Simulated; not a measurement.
# Cl8B7Si, a composed functional: a self-consistent calculation at fixed positions

Program: an electronic-structure code (development build), plane waves with its own PAW datasets. The cell is a crystal's, with a point defect. It was generated, and needn't be a real material.

## Input

Lengths are in Å, energies in eV and positions fractional. Keys for the starting density, mixing and convergence are left out.

```yaml
crystal:
  lattice:
    - [7.759042, -0.035399, -0.109283]
    - [-0.035399, 8.087044, 0.091361]
    - [-0.073621, 0.061547, 5.426909]
  atoms:
    - { symbol: Cl, position: [0.001089, 0.283256, 0.208913] }
    - { symbol: Cl, position: [0.225064, 0.503646, 0.707504] }
    - { symbol: Cl, position: [0.00138, 0.7264, 0.206761] }
    - { symbol: Cl, position: [0.774417, 0.50138, 0.709494] }
    - { symbol: Cl, position: [0.496638, 0.228829, 0.29642] }
    - { symbol: Cl, position: [0.726278, 0.9953, 0.796708] }
    - { symbol: Cl, position: [0.504534, 0.775766, 0.294588] }
    - { symbol: Cl, position: [0.274458, 0.002145, 0.781665] }
    - { symbol: B, position: [0.9961, 0.107211, 0.398094] }
    - { symbol: B, position: [0.392988, 0.497171, 0.883925] }
    - { symbol: B, position: [0.997115, 0.892968, 0.393952] }
    - { symbol: B, position: [0.605931, 0.49725, 0.884886] }
    - { symbol: B, position: [0.497588, 0.401439, 0.101765] }
    - { symbol: Si, position: [0.896346, 0.002935, 0.609267] }
    - { symbol: B, position: [0.502984, 0.611651, 0.119302] }
    - { symbol: B, position: [0.101907, 0.996979, 0.613564] }
kpoints:
  mp_grid: { grid: [3, 3, 4], shift: [0.0, 0.0, 0.0] }
magnetization:
  spin_polarized: false
scf:
  occupations: { method: fermi_dirac }
  lower_state_search: "off"
hamiltonian:
  pseudopotentials: { kind: paw }
  xc: { exchange: pbe, correlation: lyp }
total_charge: 2
basis:
  ecutwfc: 420
```

## Result

- Free energy: -10377.7177 eV per cell, -648.6074 eV per atom (its zero depends on the PAW datasets)
- Energy extrapolated to zero smearing: -10377.6053 eV per cell
- Valence electrons: 79
- k-points at the start of the run: 19
- Spin: not polarised

Electrons near each atom are the smooth valence density's integral over a sphere (radii in Å: Cl 1.28, B 1.15, Si 1.40). The spheres may overlap, only waves up to 11 Å⁻¹ are summed, and the values aren't ionic charges.

| Atom | Electrons |
|---|---|
| Cl 1 | 6.26 |
| Cl 2 | 6.37 |
| Cl 3 | 6.28 |
| Cl 4 | 6.33 |
| Cl 5 | 6.25 |
| Cl 6 | 6.52 |
| Cl 7 | 6.31 |
| Cl 8 | 6.39 |
| B 9 | 3.72 |
| B 10 | 3.80 |
| B 11 | 3.66 |
| B 12 | 3.63 |
| B 13 | 3.58 |
| Si 14 | 6.18 |
| B 15 | 3.39 |
| B 16 | 4.14 |

Long-wave Fourier components of the smooth valence density, as its integral over the cell times exp(-iG·r), in electrons:

| h k l | d, Å | Re | Im |
|---|---|---|---|
| 0 1 0 | 8.085 | 0.22 | 0.31 |
| 1 0 0 | 7.757 | 0.69 | 0.39 |
| 1 -1 0 | 5.621 | 8.41 | 0.21 |
| 1 1 0 | 5.574 | 7.55 | 0.39 |
| 0 0 1 | 5.424 | -0.91 | 0.52 |
| 0 1 1 | 4.552 | -7.37 | 0.65 |
| 1 0 -1 | 4.504 | -6.95 | 0.17 |
| 0 1 -1 | 4.458 | -7.22 | -0.41 |
| 1 0 1 | 4.389 | -6.51 | 0.40 |
| 0 2 0 | 4.043 | 10.3 | 0.75 |
| 1 -1 -1 | 3.974 | -0.60 | -0.15 |
| 1 1 -1 | 3.896 | -0.42 | -0.23 |
| 1 1 1 | 3.879 | -0.32 | 0.92 |
| 2 0 0 | 3.878 | 9.93 | 0.02 |

This state isn't known to be the ground state.
